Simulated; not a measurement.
# KRh2P2, r2SCAN: a self-consistent calculation at fixed positions

Program: an electronic-structure code (development build), plane waves with its own PAW datasets. The cell matches entry 7222913 of the Crystallography Open Database, at 0.988 times its volume per atom.

## Input

Lengths are in Å, energies in eV and positions fractional. Keys for the starting density, mixing and convergence are left out.

```yaml
crystal:
  lattice:
    - [0.0, 3.868574, 0.0]
    - [3.868574, 0.0, 0.0]
    - [1.934287, 1.934287, -6.467212]
  atoms:
    - { symbol: K, position: [0.0, 0.0, 0.0] }
    - { symbol: Rh, position: [0.75, 0.25, 0.5] }
    - { symbol: Rh, position: [0.25, 0.75, 0.5] }
    - { symbol: P, position: [0.36, 0.36, 0.28] }
    - { symbol: P, position: [0.64, 0.64, 0.72] }
kpoints:
  mp_grid: { grid: [5, 5, 3], shift: [0.5, 0.5, 0.5] }
magnetization:
  spin_polarized: false
scf:
  occupations: { method: fermi_dirac, width: 0.0288 }
  lower_state_search: "off"
hamiltonian:
  pseudopotentials: { kind: paw }
  xc: r2scan
basis:
  ecutwfc: 500
```

## Result

- Free energy: -15895.2413 eV per cell, -3179.0483 eV per atom (its zero depends on the PAW datasets)
- Energy extrapolated to zero smearing: -15895.2389 eV per cell
- Valence electrons: 53
- k-points at the start of the run: 24
- Spin: not polarised

Electrons near each atom are the smooth valence density's integral over a sphere (radii in Å: K 1.40, Rh 1.40, P 1.39). The spheres may overlap, only waves up to 11 Å⁻¹ are summed, and the values aren't ionic charges.

| Atom | Electrons |
|---|---|
| K 1 | 7.87 |
| Rh 2 | 16.52 |
| Rh 3 | 16.52 |
| P 4 | 4.75 |
| P 5 | 4.75 |

Long-wave Fourier components of the smooth valence density, as its integral over the cell times exp(-iG·r), in electrons:

| h k l | d, Å | Re | Im |
|---|---|---|---|
| 0 0 1 | 6.467 | -24.4 | 0.00 |
| 0 1 0 | 3.706 | 2.67 | 0.00 |
| 0 1 1 | 3.706 | 2.67 | 0.00 |
| 1 0 0 | 3.706 | 2.67 | 0.00 |
| 1 0 1 | 3.706 | 2.67 | 0.00 |
| 0 0 2 | 3.234 | 24.1 | 0.00 |
| 0 1 2 | 2.879 | 7.56 | 0.00 |
| 0 1 -1 | 2.879 | 7.56 | 0.00 |
| 1 0 2 | 2.879 | 7.56 | 0.00 |
| 1 0 -1 | 2.879 | 7.56 | 0.00 |
| 1 1 1 | 2.736 | -12.3 | 0.00 |
| 1 -1 0 | 2.736 | -12.3 | 0.00 |
| 1 1 0 | 2.519 | 21.9 | 0.00 |
| 1 1 2 | 2.519 | 21.9 | 0.00 |

This state isn't known to be the ground state.
